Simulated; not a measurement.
# Li6N2, r2SCAN: a self-consistent calculation at fixed positions

Program: an electronic-structure code (development build), plane waves with its own PAW datasets. The cell is strained, with displaced atoms. It was generated, and needn't be a real material.

## Input

Lengths are in Å, energies in eV and positions fractional. Keys for the starting density, mixing and convergence are left out.

```yaml
crystal:
  lattice:
    - [1.813852, 3.184598, -3.944687]
    - [-1.937239, 3.267037, 0.009197]
    - [1.828374, 3.215398, 3.976841]
  atoms:
    - { symbol: Li, position: [0.253523, 0.005454, 0.753301] }
    - { symbol: Li, position: [0.742912, 0.026466, 0.245573] }
    - { symbol: Li, position: [0.172298, 0.324024, 0.172743] }
    - { symbol: Li, position: [0.66747, 0.330106, 0.666689] }
    - { symbol: Li, position: [0.323063, 0.664505, 0.337029] }
    - { symbol: Li, position: [0.830774, 0.681123, 0.828336] }
    - { symbol: "N", position: [0.99443, 0.987955, 0.993895] }
    - { symbol: "N", position: [0.496156, 0.005593, 0.494247] }
kpoints:
  mp_grid: { grid: [4, 6, 4], shift: [0.0, 0.0, 0.0] }
magnetization:
  spin_polarized: false
scf:
  occupations: { method: tetrahedron }
  lower_state_search: "off"
hamiltonian:
  pseudopotentials: { kind: paw }
  xc: r2scan
basis:
  ecutwfc: 500
```

## Result

- Free energy: -2003.7990 eV per cell, -250.4749 eV per atom (its zero depends on the PAW datasets)
- Valence electrons: 28
- k-points at the start of the run: 52
- Spin: not polarised

Electrons near each atom are the smooth valence density's integral over a sphere (radii in Å: Li 1.40, N 1.02). The spheres may overlap, only waves up to 11 Å⁻¹ are summed, and the values aren't ionic charges.

| Atom | Electrons |
|---|---|
| Li 1 | 3.17 |
| Li 2 | 3.18 |
| Li 3 | 3.15 |
| Li 4 | 3.14 |
| Li 5 | 3.13 |
| Li 6 | 3.16 |
| N 7 | 4.73 |
| N 8 | 4.74 |

Long-wave Fourier components of the smooth valence density, as the integral over the cell of the density times exp(-iG·r), in electrons:

| h k l | d, Å | Re | Im |
|---|---|---|---|
| 0 0 1 | 4.994 | -0.08 | 0.03 |
| 1 0 0 | 4.959 | -0.12 | -0.04 |
| 1 0 -1 | 3.961 | 13.2 | 0.05 |
| 0 1 1 | 3.431 | -0.19 | 0.58 |
| 1 1 0 | 3.417 | 0.09 | 0.77 |
| 0 1 0 | 3.300 | 8.10 | -0.23 |
| 1 1 1 | 3.232 | 7.68 | 0.35 |
| 1 0 1 | 3.199 | 7.35 | 0.57 |
| 1 -1 -1 | 2.536 | -0.62 | -0.57 |
| 1 1 -1 | 2.534 | -0.85 | 0.30 |
| 0 1 2 | 2.514 | -1.15 | 0.90 |
| 0 0 2 | 2.497 | -1.23 | 0.45 |
| 2 1 0 | 2.494 | -0.97 | 0.65 |
| 2 0 0 | 2.480 | -1.46 | 0.18 |

This state isn't known to be the ground state.
